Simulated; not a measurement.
# Ta2O9SrBa3, a composed functional: a self-consistent calculation at fixed positions

Program: an electronic-structure code (development build), plane waves with its own PAW datasets. The cell is strained, with displaced atoms. It was generated, and needn't be a real material.

## Input

Lengths are in Å, energies in eV and positions fractional. Keys for the starting density, mixing and convergence are left out.

```yaml
crystal:
  lattice:
    - [3.040803, 5.059575, 0.001596]
    - [-3.084628, 5.084877, 0.001128]
    - [0.000588, 0.001975, 7.46439]
  atoms:
    - { symbol: Ta, position: [0.334755, 0.331169, 0.1706] }
    - { symbol: Ta, position: [0.661547, 0.684393, 0.822328] }
    - { symbol: O, position: [0.151154, 0.682045, 0.326989] }
    - { symbol: O, position: [0.150778, 0.190604, 0.354673] }
    - { symbol: O, position: [0.663533, 0.164733, 0.342264] }
    - { symbol: O, position: [0.842248, 0.34382, 0.68306] }
    - { symbol: O, position: [0.323893, 0.838878, 0.67751] }
    - { symbol: O, position: [0.869164, 0.81996, 0.672563] }
    - { symbol: Sr, position: [0.984068, 0.014159, 0.507453] }
    - { symbol: Ba, position: [0.009802, 0.979782, 0.994996] }
    - { symbol: O, position: [0.493092, 0.516577, 0.998849] }
    - { symbol: O, position: [0.981828, 0.527303, 0.996107] }
    - { symbol: O, position: [0.499627, 0.989895, 0.995391] }
    - { symbol: Ba, position: [0.346423, 0.323082, 0.666701] }
    - { symbol: Ba, position: [0.656499, 0.683204, 0.328311] }
kpoints:
  mp_grid: { grid: [4, 4, 3], shift: [0.5, 0.0, 0.0] }
magnetization:
  spin_polarized: false
scf:
  occupations: { method: cold, width: 0.0738 }
  lower_state_search: "off"
hamiltonian:
  pseudopotentials: { kind: paw }
  xc: { exchange: rpbe, correlation: lda }
basis:
  ecutwfc: 420
```

## Result

- Free energy: -46933.8858 eV per cell, -3128.9257 eV per atom (its zero depends on the PAW datasets)
- Energy extrapolated to zero smearing: -46933.8858 eV per cell
- Valence electrons: 120
- k-points at the start of the run: 24
- Spin: not polarised

Electrons near each atom are the smooth valence density's integral over a sphere (radii in Å: Ta 1.40, O 0.95, Sr 1.40, Ba 1.40). The spheres may overlap, only waves up to 11 Å⁻¹ are summed, and the values aren't ionic charges.

| Atom | Electrons |
|---|---|
| Ta 1 | 10.92 |
| Ta 2 | 11.29 |
| O 3 | 5.68 |
| O 4 | 5.71 |
| O 5 | 5.72 |
| O 6 | 5.73 |
| O 7 | 5.73 |
| O 8 | 5.78 |
| Sr 9 | 9.03 |
| Ba 10 | 7.39 |
| O 11 | 5.72 |
| O 12 | 5.71 |
| O 13 | 5.74 |
| Ba 14 | 7.38 |
| Ba 15 | 7.37 |

Long-wave Fourier components of the smooth valence density, as its integral over the cell times exp(-iG·r), in electrons:

| h k l | d, Å | Re | Im |
|---|---|---|---|
| 0 0 1 | 7.464 | 2.12 | 2.19 |
| 0 1 0 | 5.263 | -0.99 | 2.88 |
| 1 0 0 | 5.224 | -0.96 | 0.13 |
| 1 1 0 | 5.072 | -3.15 | 1.04 |
| 0 1 1 | 4.302 | -23.2 | 4.90 |
| 0 1 -1 | 4.301 | 2.47 | 3.08 |
| 1 0 1 | 4.281 | -23.1 | 0.74 |
| 1 0 -1 | 4.279 | 0.82 | -1.21 |
| 1 1 1 | 4.196 | 3.53 | 0.26 |
| 1 1 -1 | 4.194 | -23.2 | -0.55 |
| 0 0 2 | 3.732 | -3.97 | 1.61 |
| 1 -1 0 | 3.063 | 14.3 | -0.92 |
| 0 1 2 | 3.045 | 0.66 | -0.05 |
| 0 1 -2 | 3.044 | 14.5 | -2.22 |

This state isn't known to be the ground state.
